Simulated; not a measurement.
# Co4As4, HSE06: a self-consistent calculation at fixed positions

Program: an electronic-structure code (development build), plane waves with its own PAW datasets. The cell is a known structure type with other elements put in, at an estimated volume. It was generated, and needn't be a real material.

## Input

Lengths are in Å, energies in eV and positions fractional. Keys for the starting density, mixing and convergence are left out.

```yaml
crystal:
  lattice:
    - [5.501898, 0.0, 0.0]
    - [0.0, 3.504768, 0.0]
    - [0.0, 0.0, 5.873913]
  atoms:
    - { symbol: Co, position: [0.05, 0.25, 0.21] }
    - { symbol: Co, position: [0.45, 0.75, 0.71] }
    - { symbol: Co, position: [0.55, 0.25, 0.29] }
    - { symbol: Co, position: [0.95, 0.75, 0.79] }
    - { symbol: As, position: [0.21, 0.25, 0.58] }
    - { symbol: As, position: [0.29, 0.75, 0.08] }
    - { symbol: As, position: [0.71, 0.25, 0.92] }
    - { symbol: As, position: [0.79, 0.75, 0.42] }
kpoints:
  mp_grid: { grid: [2, 3, 2], shift: [0, 0, 0] }
magnetization:
  spin_polarized: false
scf:
  occupations: { method: fermi_dirac }
hamiltonian:
  pseudopotentials: { kind: paw }
  xc: hse06
basis:
  ecutwfc: 420
```

## Result

The hybrid ran on the mesh above. Its free energy and density were then corrected to a 3×5×3 mesh, by adding the change that a PBE run showed between the two meshes.

- Free energy: -39924.9361 eV per cell, -4990.6170 eV per atom (its zero depends on the PAW datasets)
- Valence electrons: 128
- k-points at the start of the run: 8
- Spin: not polarised

Electrons near each atom are the smooth valence density's integral over a sphere (radii in Å: Co 1.39, As 1.40). The spheres may overlap, only waves up to 11 Å⁻¹ are summed, and the values aren't ionic charges.

| Atom | Electrons |
|---|---|
| Co 1 | 17.01 |
| Co 2 | 17.01 |
| Co 3 | 17.01 |
| Co 4 | 17.01 |
| As 5 | 14.28 |
| As 6 | 14.28 |
| As 7 | 14.28 |
| As 8 | 14.28 |

Long-wave Fourier components of the smooth valence density, as its integral over the cell times exp(-iG·r), in electrons:

| h k l | d, Å | Re | Im |
|---|---|---|---|
| 1 0 1 | 4.016 | 3.25 | 0.00 |
| 1 0 -1 | 4.016 | 3.25 | 0.00 |
| 0 1 1 | 3.010 | -29.8 | 0.00 |
| 0 1 -1 | 3.010 | 29.8 | 0.00 |
| 0 0 2 | 2.937 | -22.8 | 0.00 |
| 2 0 0 | 2.751 | 5.85 | 0.00 |
| 1 1 1 | 2.640 | 27.4 | 0.00 |
| 1 1 -1 | 2.640 | 27.4 | 0.00 |
| 1 -1 1 | 2.640 | -27.4 | 0.00 |
| 1 -1 -1 | 2.640 | -27.4 | 0.00 |
| 1 0 2 | 2.591 | -36.4 | 0.00 |
| 1 0 -2 | 2.591 | 36.4 | 0.00 |
| 2 0 1 | 2.491 | -18.0 | 0.00 |
| 2 0 -1 | 2.491 | 18.0 | 0.00 |

This state isn't known to be the ground state.
